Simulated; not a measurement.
# Na6Sn2Zn, r2SCAN: a self-consistent calculation at fixed positions

Program: an electronic-structure code (development build), plane waves with its own PAW datasets. The cell is a crystal's, with a point defect. It was generated, and needn't be a real material.

## Input

Lengths are in Å, energies in eV and positions fractional. Keys for the starting density, mixing and convergence are left out.

```yaml
crystal:
  lattice:
    - [0.19535, 5.694483, -0.004337]
    - [5.240013, -2.66741, 0.093793]
    - [1.217736, 0.053987, -9.184095]
  atoms:
    - { symbol: Na, position: [0.139752, 0.288719, 0.740209] }
    - { symbol: Sn, position: [0.839089, 0.698917, 0.255797] }
    - { symbol: Zn, position: [0.969113, 0.978676, 0.000322] }
    - { symbol: Na, position: [0.480128, 0.923968, 0.723437] }
    - { symbol: Na, position: [0.540508, 0.053673, 0.252223] }
    - { symbol: Na, position: [0.317359, 0.590187, 0.072749] }
    - { symbol: Na, position: [0.702143, 0.399273, 0.944863] }
    - { symbol: Na, position: [0.175772, 0.362647, 0.41331] }
    - { symbol: Sn, position: [0.811746, 0.628438, 0.582863] }
kpoints:
  mp_grid: { grid: [4, 4, 2], shift: [0.5, 0.5, 0.5] }
magnetization:
  spin_polarized: false
scf:
  occupations: { method: fermi_dirac }
  lower_state_search: "off"
hamiltonian:
  pseudopotentials: { kind: paw }
  xc: r2scan
basis:
  ecutwfc: 500
```

## Result

- Free energy: -24334.8565 eV per cell, -2703.8729 eV per atom (its zero depends on the PAW datasets)
- Energy extrapolated to zero smearing: -24334.7863 eV per cell
- Valence electrons: 94
- k-points at the start of the run: 16
- Spin: not polarised

Electrons near each atom are the smooth valence density's integral over a sphere (radii in Å: Na 1.40, Sn 1.40, Zn 1.40). The spheres may overlap, only waves up to 11 Å⁻¹ are summed, and the values aren't ionic charges.

| Atom | Electrons |
|---|---|
| Na 1 | 8.27 |
| Sn 2 | 12.22 |
| Zn 3 | 11.04 |
| Na 4 | 8.19 |
| Na 5 | 8.19 |
| Na 6 | 8.23 |
| Na 7 | 8.23 |
| Na 8 | 8.17 |
| Sn 9 | 12.11 |

Long-wave Fourier components of the smooth valence density, as its integral over the cell times exp(-iG·r), in electrons:

| h k l | d, Å | Re | Im |
|---|---|---|---|
| 0 0 1 | 9.204 | 5.97 | -3.44 |
| 0 1 0 | 5.294 | -6.76 | 7.70 |
| 1 0 0 | 5.155 | 8.39 | 10.7 |
| 1 -1 0 | 4.874 | 11.0 | -2.45 |
| 0 1 1 | 4.834 | 16.9 | -1.02 |
| 1 0 1 | 4.614 | 3.29 | -0.33 |
| 0 0 2 | 4.602 | -3.60 | -6.41 |
| 1 -1 -1 | 4.399 | 4.61 | 4.07 |
| 1 0 -1 | 4.389 | -4.31 | -0.04 |
| 0 1 -1 | 4.378 | 0.12 | -2.16 |
| 1 -1 1 | 4.222 | -1.95 | 1.04 |
| 0 1 2 | 3.688 | 3.92 | -0.81 |
| 1 0 2 | 3.537 | 15.0 | 3.65 |
| 1 -1 -2 | 3.432 | 14.2 | -2.20 |

This state isn't known to be the ground state.
